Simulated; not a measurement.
# Ni2C2O6, PBE: a self-consistent calculation at fixed positions

Program: an electronic-structure code (development build), plane waves with its own PAW datasets. The cell is strained, with displaced atoms. It was generated, and needn't be a real material.

## Input

Lengths are in Å, energies in eV and positions fractional. Keys for the starting density, mixing and convergence are left out.

```yaml
crystal:
  lattice:
    - [2.341172, 4.059817, 0.005739]
    - [-2.346549, 4.062921, 0.003897]
    - [-2.342791, 1.361277, 5.000611]
  symmetry: { detect: false, time_reversal: true }
  atoms:
    - { symbol: Ni, position: [0.029888, 0.990873, 0.014858], spin: 2.0 }
    - { symbol: Ni, position: [0.500221, 0.004948, 0.500018], spin: 2.0 }
    - { symbol: C, position: [0.266839, 0.517876, 0.738225] }
    - { symbol: C, position: [0.748278, 0.504973, 0.241113] }
    - { symbol: O, position: [0.5221, 0.24586, 0.746549] }
    - { symbol: O, position: [0.253683, 0.75947, 0.763781] }
    - { symbol: O, position: [0.959841, 0.514763, 0.742524] }
    - { symbol: O, position: [0.460536, 0.793389, 0.220501] }
    - { symbol: O, position: [0.770089, 0.201384, 0.264468] }
    - { symbol: O, position: [0.014913, 0.524321, 0.225266] }
kpoints:
  mp_grid: { grid: [5, 5, 4], shift: [0.5, 0.0, 0.0] }
magnetization:
  spin_polarized: true
  magnetic_field: -140.17
scf:
  occupations: { method: fermi_dirac }
  lower_state_search: standard
hamiltonian:
  pseudopotentials: { kind: paw }
  xc: pbe
basis:
  ecutwfc: 420
```

## Result

- Free energy: -15580.9985 eV per cell, -1558.0998 eV per atom (its zero depends on the PAW datasets)
- Energy extrapolated to zero smearing: -15580.9973 eV per cell
- Valence electrons: 80
- k-points at the start of the run: 51
- Spin: collinear
- Total spin moment of the cell: about 0.0 μB

Electrons near each atom are the smooth valence density's integral over a sphere (radii in Å: Ni 1.38, C 1.06, O 0.95). The spheres may overlap, only waves up to 11 Å⁻¹ are summed, and the values aren't ionic charges. The spin moments are the program's own, from other spheres that don't overlap.

| Atom | Electrons | Spin moment, μB |
|---|---|---|
| Ni 1 | 17.59 | 1.50 |
| Ni 2 | 17.24 | -1.54 |
| C 3 | 6.26 | 0.00 |
| C 4 | 5.67 | 0.00 |
| O 5 | 6.05 | -0.01 |
| O 6 | 6.14 | 0.00 |
| O 7 | 5.77 | -0.01 |
| O 8 | 5.96 | 0.01 |
| O 9 | 5.90 | 0.00 |
| O 10 | 5.94 | 0.01 |

Long-wave Fourier components of the smooth valence density, as the integral over the cell of the density times exp(-iG·r), in electrons:

| h k l | d, Å | Re | Im |
|---|---|---|---|
| 0 0 1 | 5.000 | 1.32 | -1.27 |
| 0 1 1 | 3.922 | -0.25 | -0.65 |
| 1 0 0 | 3.919 | 0.03 | -2.52 |
| 1 1 0 | 3.918 | 0.88 | -0.62 |
| 1 1 1 | 3.575 | 16.8 | -3.75 |
| 0 1 0 | 3.571 | 17.6 | 1.94 |
| 1 0 -1 | 3.566 | 17.7 | -1.13 |
| 1 0 1 | 2.757 | 33.9 | -5.46 |
| 0 1 2 | 2.756 | 36.2 | -1.13 |
| 1 1 -1 | 2.752 | 34.3 | -2.85 |
| 0 0 2 | 2.500 | -1.62 | -4.48 |
| 1 1 2 | 2.416 | -2.45 | -1.46 |
| 0 1 -1 | 2.413 | -0.49 | 5.54 |
| 1 0 -2 | 2.410 | 0.17 | -0.27 |

This state isn't known to be the ground state.
